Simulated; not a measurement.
# S4Na6Au2, r2SCAN: a self-consistent calculation at fixed positions

Program: an electronic-structure code (development build), plane waves with its own PAW datasets. The cell is strained, with displaced atoms. It was generated, and needn't be a real material.

## Input

Lengths are in Å, energies in eV and positions fractional. Keys for the starting density, mixing and convergence are left out.

```yaml
crystal:
  lattice:
    - [3.870104, 2.295792, 5.721153]
    - [-3.839427, 2.266117, 5.711863]
    - [-0.010361, -4.522814, 5.701027]
  atoms:
    - { symbol: S, position: [0.131689, 0.151287, 0.120977] }
    - { symbol: S, position: [0.353662, 0.354479, 0.373848] }
    - { symbol: S, position: [0.83641, 0.869056, 0.839375] }
    - { symbol: S, position: [0.641345, 0.656577, 0.640741] }
    - { symbol: Na, position: [0.952766, 0.520915, 0.246008] }
    - { symbol: Na, position: [0.277255, 0.94891, 0.542804] }
    - { symbol: Na, position: [0.543225, 0.270955, 0.96854] }
    - { symbol: Na, position: [0.026401, 0.465727, 0.774865] }
    - { symbol: Na, position: [0.734297, 0.044282, 0.481067] }
    - { symbol: Na, position: [0.466023, 0.724224, 0.020345] }
    - { symbol: Au, position: [0.014332, 0.00777, 0.001394] }
    - { symbol: Au, position: [0.49391, 0.497455, 0.509227] }
kpoints:
  mp_grid: { grid: [3, 3, 3], shift: [0.5, 0.5, 0.5] }
magnetization:
  spin_polarized: false
scf:
  occupations: { method: fermi_dirac, width: 0.0117 }
  lower_state_search: "off"
hamiltonian:
  pseudopotentials: { kind: paw }
  xc: r2scan
basis:
  ecutwfc: 500
```

## Result

- Free energy: -38893.4095 eV per cell, -3241.1175 eV per atom (its zero depends on the PAW datasets)
- Energy extrapolated to zero smearing: -38893.4095 eV per cell
- Valence electrons: 116
- k-points at the start of the run: 14
- Spin: not polarised

Electrons near each atom are the smooth valence density's integral over a sphere (radii in Å: S 1.32, Na 1.40, Au 1.40). The spheres may overlap, only waves up to 11 Å⁻¹ are summed, and the values aren't ionic charges.

| Atom | Electrons |
|---|---|
| S 1 | 5.49 |
| S 2 | 5.32 |
| S 3 | 5.22 |
| S 4 | 5.30 |
| Na 5 | 8.21 |
| Na 6 | 8.24 |
| Na 7 | 8.21 |
| Na 8 | 8.29 |
| Na 9 | 8.29 |
| Na 10 | 8.26 |
| Au 11 | 17.95 |
| Au 12 | 17.86 |

Long-wave Fourier components of the smooth valence density, as the integral over the cell of the density times exp(-iG·r), in electrons:

| h k l | d, Å | Re | Im |
|---|---|---|---|
| 0 0 1 | 6.314 | 1.20 | 3.71 |
| 1 0 0 | 6.273 | -2.44 | -0.01 |
| 0 1 0 | 6.229 | -2.32 | -1.62 |
| 1 1 1 | 5.711 | 1.54 | -4.48 |
| 1 1 0 | 5.340 | 20.0 | -3.15 |
| 0 1 1 | 5.281 | 14.1 | -0.69 |
| 1 0 1 | 5.270 | 22.6 | -2.97 |
| 1 0 -1 | 3.922 | 27.2 | 1.04 |
| 0 1 -1 | 3.896 | 22.2 | -2.42 |
| 1 -1 0 | 3.855 | 22.0 | 1.45 |
| 2 1 1 | 3.621 | 16.4 | -6.38 |
| 1 1 2 | 3.618 | 25.7 | -3.81 |
| 1 2 1 | 3.607 | 23.2 | -1.75 |
| 1 1 -1 | 3.340 | 2.27 | -4.23 |

This state isn't known to be the ground state.
